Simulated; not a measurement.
# CsZn4As3, r2SCAN: a self-consistent calculation at fixed positions

Program: an electronic-structure code (development build), plane waves with its own PAW datasets. The cell is a slab in vacuum. It was generated, and needn't be a real material.

## Input

Lengths are in Å, energies in eV and positions fractional. Keys for the starting density, mixing and convergence are left out.

```yaml
crystal:
  lattice:
    - [5.873417, 0.0, 0.0]
    - [2.801995, -10.949765, 0.0]
    - [0.0, 0.0, 19.03116284]
  atoms:
    - { symbol: Cs, position: [0.169725, 0.520456, 0.47952359] }
    - { symbol: Zn, position: [0.594738, 0.168504, 0.4562954] }
    - { symbol: Zn, position: [0.103165, 0.165591, 0.45349288] }
    - { symbol: Zn, position: [0.752019, 0.883199, 0.50346419] }
    - { symbol: Zn, position: [0.24254, 0.879946, 0.50288732] }
    - { symbol: As, position: [0.767109, 0.32286, 0.51007434] }
    - { symbol: As, position: [0.570394, 0.728313, 0.44663587] }
    - { symbol: As, position: [0.415132, 0.050817, 0.55336413] }
kpoints:
  mp_grid: { grid: [3, 2, 1], shift: [0.0, 0.0, 0.0] }
magnetization:
  spin_polarized: false
scf:
  occupations: { method: fermi_dirac }
  lower_state_search: "off"
hamiltonian:
  pseudopotentials: { kind: paw }
  xc: r2scan
efield:
  axis: 3
  dipole_correction: true
basis:
  ecutwfc: 500
```

## Result

- Free energy: -33578.9541 eV per cell, -4197.3693 eV per atom (its zero depends on the PAW datasets)
- Energy extrapolated to zero smearing: -33578.8682 eV per cell
- Valence electrons: 102
- k-points at the start of the run: 4
- Spin: not polarised

Electrons near each atom are the smooth valence density's integral over a sphere (radii in Å: Cs 1.40, Zn 1.40, As 1.40). The spheres may overlap, only waves up to 11 Å⁻¹ are summed, and the values aren't ionic charges.

| Atom | Electrons |
|---|---|
| Cs 1 | 6.69 |
| Zn 2 | 11.03 |
| Zn 3 | 10.94 |
| Zn 4 | 11.05 |
| Zn 5 | 11.06 |
| As 6 | 13.86 |
| As 7 | 13.88 |
| As 8 | 13.89 |

Long-wave Fourier components of the smooth valence density, as its integral over the cell times exp(-iG·r), in electrons:

| h k l | d, Å | Re | Im |
|---|---|---|---|
| 0 0 1 | 19.031 | -97.9 | -6.32 |
| 0 1 0 | 10.950 | 25.9 | -6.47 |
| 0 0 2 | 9.516 | 86.6 | 11.6 |
| 0 1 1 | 9.491 | -23.4 | 9.11 |
| 0 1 -1 | 9.491 | -26.2 | 3.25 |
| 0 1 2 | 7.182 | 19.1 | -10.5 |
| 0 1 -2 | 7.182 | 23.8 | -0.08 |
| 0 0 3 | 6.344 | -70.3 | -15.0 |
| 1 0 0 | 5.690 | -18.8 | 6.42 |
| 1 1 0 | 5.655 | -7.71 | -16.4 |
| 0 1 3 | 5.489 | -14.2 | 10.4 |
| 0 1 -3 | 5.489 | -19.2 | -2.54 |
| 0 2 0 | 5.475 | -13.4 | 0.42 |
| 1 0 1 | 5.452 | 19.7 | -6.58 |

This state isn't known to be the ground state.
